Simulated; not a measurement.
# Tb4O15Br4Bi8, a composed functional: a self-consistent calculation at fixed positions

Program: an electronic-structure code (development build), plane waves with its own PAW datasets. The cell is a crystal's, with a point defect. It was generated, and needn't be a real material.

## Input

Lengths are in Å, energies in eV and positions fractional. Keys for the starting density, mixing and convergence are left out.

```yaml
crystal:
  lattice:
    - [7.651823, 3.824638, -0.023274]
    - [0.023925, 7.601427, 0.050741]
    - [-0.057401, 0.059875, 9.005005]
  atoms:
    - { symbol: Tb, position: [0.00656, 0.001835, 0.991545] }
    - { symbol: Tb, position: [0.011395, 0.494237, 0.987895] }
    - { symbol: Tb, position: [0.501854, 0.251653, 0.003164] }
    - { symbol: Tb, position: [0.500837, 0.753817, 0.001417] }
    - { symbol: O, position: [0.23558, 0.375678, 0.843699] }
    - { symbol: O, position: [0.239993, 0.904449, 0.844004] }
    - { symbol: O, position: [0.748212, 0.122041, 0.83906] }
    - { symbol: O, position: [0.73989, 0.629092, 0.860919] }
    - { symbol: O, position: [0.007804, 0.235418, 0.849533] }
    - { symbol: O, position: [0.009367, 0.745383, 0.850231] }
    - { symbol: O, position: [0.517218, 0.980599, 0.842098] }
    - { symbol: O, position: [0.506744, 0.479929, 0.842626] }
    - { symbol: O, position: [0.262334, 0.356377, 0.155599] }
    - { symbol: O, position: [0.265677, 0.866633, 0.146017] }
    - { symbol: O, position: [0.745377, 0.131097, 0.164086] }
    - { symbol: O, position: [0.748085, 0.635397, 0.15074] }
    - { symbol: O, position: [0.003307, 0.249541, 0.156499] }
    - { symbol: O, position: [0.003329, 0.754709, 0.141112] }
    - { symbol: O, position: [0.51201, 0.985682, 0.148069] }
    - { symbol: Br, position: [0.983983, 0.005526, 0.499423] }
    - { symbol: Br, position: [0.006176, 0.489923, 0.499932] }
    - { symbol: Br, position: [0.51264, 0.24558, 0.496166] }
    - { symbol: Br, position: [0.506435, 0.748549, 0.50138] }
    - { symbol: Bi, position: [0.270838, 0.122339, 0.726529] }
    - { symbol: Bi, position: [0.256915, 0.622618, 0.727815] }
    - { symbol: Bi, position: [0.751423, 0.373427, 0.725366] }
    - { symbol: Bi, position: [0.74434, 0.878155, 0.715367] }
    - { symbol: Bi, position: [0.252575, 0.120411, 0.274272] }
    - { symbol: Bi, position: [0.265424, 0.622072, 0.267126] }
    - { symbol: Bi, position: [0.766866, 0.361184, 0.271146] }
    - { symbol: Bi, position: [0.761074, 0.856629, 0.280576] }
kpoints:
  mp_grid: { grid: [3, 3, 2], shift: [0.0, 0.5, 0.0] }
magnetization:
  spin_polarized: false
scf:
  occupations: { method: fermi_dirac }
  lower_state_search: "off"
hamiltonian:
  pseudopotentials: { kind: paw }
  xc:
    exchange: { pbe: { weight: 1.0, kappa: 1.274, mu: 0.1317 } }
    correlation: lda
basis:
  ecutwfc: 420
```

## Result

- Free energy: -158028.2027 eV per cell, -5097.6840 eV per atom (its zero depends on the PAW datasets)
- Energy extrapolated to zero smearing: -158026.8502 eV per cell
- Valence electrons: 314
- k-points at the start of the run: 10
- Spin: not polarised

Electrons near each atom are the smooth valence density's integral over a sphere (radii in Å: Tb 1.40, O 0.95, Br 1.40, Bi 1.40). The spheres may overlap, only waves up to 11 Å⁻¹ are summed, and the values aren't ionic charges.

| Atom | Electrons |
|---|---|
| Tb 1 | 17.05 |
| Tb 2 | 17.04 |
| Tb 3 | 16.98 |
| Tb 4 | 17.09 |
| O 5 | 5.80 |
| O 6 | 5.77 |
| O 7 | 5.75 |
| O 8 | 5.72 |
| O 9 | 5.75 |
| O 10 | 5.73 |
| O 11 | 5.80 |
| O 12 | 5.76 |
| O 13 | 5.75 |
| O 14 | 5.76 |
| O 15 | 5.74 |
| O 16 | 5.74 |
| O 17 | 5.77 |
| O 18 | 5.69 |
| O 19 | 5.73 |
| Br 20 | 6.15 |
| Br 21 | 6.14 |
| Br 22 | 6.15 |
| Br 23 | 6.15 |
| Bi 24 | 12.97 |
| Bi 25 | 12.79 |
| Bi 26 | 12.83 |
| Bi 27 | 12.81 |
| Bi 28 | 12.85 |
| Bi 29 | 12.79 |
| Bi 30 | 12.90 |
| Bi 31 | 12.82 |

Long-wave Fourier components of the smooth valence density, as its integral over the cell times exp(-iG·r), in electrons:

| h k l | d, Å | Re | Im |
|---|---|---|---|
| 0 0 1 | 9.004 | 78.6 | 6.51 |
| 1 0 0 | 7.639 | 3.19 | 0.09 |
| 1 1 0 | 6.823 | -7.13 | -1.51 |
| 0 1 0 | 6.788 | 7.92 | -1.51 |
| 1 0 -1 | 5.862 | 2.86 | -0.26 |
| 1 0 1 | 5.789 | 3.89 | -7.96 |
| 0 1 1 | 5.467 | 3.32 | -3.05 |
| 1 1 1 | 5.454 | -4.47 | 1.38 |
| 1 1 -1 | 5.421 | -1.26 | -5.02 |
| 0 1 -1 | 5.375 | 1.71 | 4.02 |
| 0 0 2 | 4.502 | -31.3 | 6.36 |
| 2 1 0 | 4.244 | 5.47 | -0.07 |
| 1 -1 0 | 4.218 | -4.71 | 3.56 |
| 1 0 -2 | 3.900 | 0.57 | -1.98 |

This state isn't known to be the ground state.
